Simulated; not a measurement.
# Cu2S8K4Nb2, PBE: a self-consistent calculation at fixed positions

Program: an electronic-structure code (development build), plane waves with its own PAW datasets. The cell is strained, with displaced atoms. It was generated, and needn't be a real material.

## Input

Lengths are in Å, energies in eV and positions fractional. Keys for the starting density, mixing and convergence are left out.

```yaml
crystal:
  lattice:
    - [-5.424743, 0.035407, -0.094036]
    - [2.90706, 0.043035, 11.418601]
    - [2.670745, 6.550964, 0.081508]
  atoms:
    - { symbol: Cu, position: [0.615451, 0.241092, 0.241111] }
    - { symbol: Cu, position: [0.413053, 0.736412, 0.754784] }
    - { symbol: S, position: [0.33098, 0.367724, 0.055336] }
    - { symbol: S, position: [0.988405, 0.341973, 0.456682] }
    - { symbol: S, position: [0.430738, 0.12431, 0.453985] }
    - { symbol: S, position: [0.752997, 0.137764, 0.059524] }
    - { symbol: S, position: [0.69323, 0.626936, 0.959496] }
    - { symbol: S, position: [0.957768, 0.640021, 0.544596] }
    - { symbol: S, position: [0.552339, 0.849764, 0.5545] }
    - { symbol: S, position: [0.282518, 0.862315, 0.928703] }
    - { symbol: K, position: [0.316879, 0.600579, 0.217221] }
    - { symbol: K, position: [0.948587, 0.880918, 0.233109] }
    - { symbol: K, position: [0.685484, 0.389282, 0.737406] }
    - { symbol: K, position: [0.012495, 0.110537, 0.704637] }
    - { symbol: Nb, position: [0.150247, 0.238208, 0.259984] }
    - { symbol: Nb, position: [0.875864, 0.767432, 0.703472] }
kpoints:
  mp_grid: { grid: [4, 2, 3], shift: [0.0, 0.5, 0.5] }
magnetization:
  spin_polarized: false
scf:
  occupations: { method: fermi_dirac }
  lower_state_search: "off"
hamiltonian:
  pseudopotentials: { kind: paw }
  xc: pbe
basis:
  ecutwfc: 420
```

## Result

- Free energy: -35737.1821 eV per cell, -2233.5739 eV per atom (its zero depends on the PAW datasets)
- Energy extrapolated to zero smearing: -35737.1820 eV per cell
- Valence electrons: 148
- k-points at the start of the run: 12
- Spin: not polarised

Electrons near each atom are the smooth valence density's integral over a sphere (radii in Å: Cu 1.40, S 1.32, K 1.40, Nb 1.40). The spheres may overlap, only waves up to 11 Å⁻¹ are summed, and the values aren't ionic charges.

| Atom | Electrons |
|---|---|
| Cu 1 | 19.08 |
| Cu 2 | 19.09 |
| S 3 | 5.41 |
| S 4 | 5.42 |
| S 5 | 5.48 |
| S 6 | 5.52 |
| S 7 | 5.30 |
| S 8 | 5.49 |
| S 9 | 5.80 |
| S 10 | 5.42 |
| K 11 | 7.83 |
| K 12 | 7.83 |
| K 13 | 7.81 |
| K 14 | 7.85 |
| Nb 15 | 11.78 |
| Nb 16 | 11.91 |

Long-wave Fourier components of the smooth valence density, as the integral over the cell of the density times exp(-iG·r), in electrons:

| h k l | d, Å | Re | Im |
|---|---|---|---|
| 0 1 0 | 11.366 | 1.25 | -0.07 |
| 0 0 1 | 6.568 | -3.09 | -0.36 |
| 0 1 1 | 5.714 | -49.6 | -1.41 |
| 0 2 0 | 5.683 | -56.3 | -4.50 |
| 0 1 -1 | 5.660 | 43.1 | 1.77 |
| 1 -1 0 | 4.945 | -1.24 | 3.00 |
| 1 -1 -1 | 4.910 | 11.3 | 0.91 |
| 1 0 0 | 4.887 | -10.6 | 4.55 |
| 1 0 -1 | 4.837 | -5.65 | -1.79 |
| 0 2 1 | 4.321 | 0.30 | 0.61 |
| 0 2 -1 | 4.274 | 6.89 | -0.03 |
| 1 -2 0 | 4.249 | 17.3 | -5.23 |
| 1 -2 -1 | 4.237 | 14.4 | -3.85 |
| 1 1 0 | 4.141 | 16.4 | -0.40 |

This state isn't known to be the ground state.
